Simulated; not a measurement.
# Ni2AlGd2, PBE: a self-consistent calculation at fixed positions

Program: an electronic-structure code (development build), plane waves with its own PAW datasets. The cell is a known structure type with other elements put in, then strained and with its atoms displaced. It was generated, and needn't be a real material.

## Input

Lengths are in Å, energies in eV and positions fractional. Keys for the starting density, mixing and convergence are left out.

```yaml
crystal:
  lattice:
    - [-2.058113, 2.802117, 4.337452]
    - [4.145158, -0.005598, 0.017512]
    - [2.050601, 2.794705, -4.336283]
  atoms:
    - { symbol: Ni, position: [0.742167, 0.465102, 0.767398] }
    - { symbol: Ni, position: [0.25303, 0.510607, 0.256814] }
    - { symbol: Al, position: [0.017759, 0.003854, 0.994965] }
    - { symbol: Gd, position: [0.279202, 0.76748, 0.696704] }
    - { symbol: Gd, position: [0.72248, 0.210708, 0.313089] }
kpoints:
  mp_grid: { grid: [4, 5, 4], shift: [0.5, 0.0, 0.5] }
magnetization:
  spin_polarized: true
scf:
  occupations: { method: fermi_dirac, width: 0.0394 }
hamiltonian:
  pseudopotentials: { kind: paw }
  xc: pbe
basis:
  ecutwfc: 420
```

## Result

- Free energy: -30883.7457 eV per cell, -6176.7491 eV per atom (its zero depends on the PAW datasets)
- Energy extrapolated to zero smearing: -30883.7368 eV per cell
- Valence electrons: 75
- k-points at the start of the run: 40
- Spin: collinear
- Total spin moment of the cell: about 0.0 μB

Electrons near each atom are the smooth valence density's integral over a sphere (radii in Å: Ni 1.38, Al 1.40, Gd 1.40). The spheres may overlap, only waves up to 11 Å⁻¹ are summed, and the values aren't ionic charges. The spin moments are the program's own, from other spheres that don't overlap.

| Atom | Electrons | Spin moment, μB |
|---|---|---|
| Ni 1 | 17.58 | 0.00 |
| Ni 2 | 17.60 | -0.01 |
| Al 3 | 2.25 | 0.00 |
| Gd 4 | 15.74 | -6.97 |
| Gd 5 | 15.74 | 6.96 |

Long-wave Fourier components of the smooth valence density, as its integral over the cell times exp(-iG·r), in electrons:

| h k l | d, Å | Re | Im |
|---|---|---|---|
| 1 0 0 | 4.706 | -4.42 | -0.18 |
| 0 0 1 | 4.705 | -7.29 | 0.29 |
| 1 0 -1 | 4.346 | 9.65 | 2.05 |
| 0 1 0 | 3.754 | -24.1 | -2.00 |
| 1 -1 -1 | 3.729 | -20.0 | -0.96 |
| 1 -1 0 | 3.335 | -24.9 | 1.79 |
| 0 1 1 | 3.327 | -18.2 | -0.83 |
| 1 0 1 | 2.798 | -6.63 | 0.88 |
| 0 1 -1 | 2.654 | 11.6 | 0.88 |
| 1 1 0 | 2.651 | 22.0 | 1.46 |
| 2 -1 -1 | 2.638 | 14.9 | -0.85 |
| 1 -1 -2 | 2.633 | 15.0 | -0.10 |
| 2 0 -1 | 2.573 | 9.57 | -0.07 |
| 1 0 -2 | 2.572 | 16.8 | 1.19 |

This state isn't known to be the ground state.
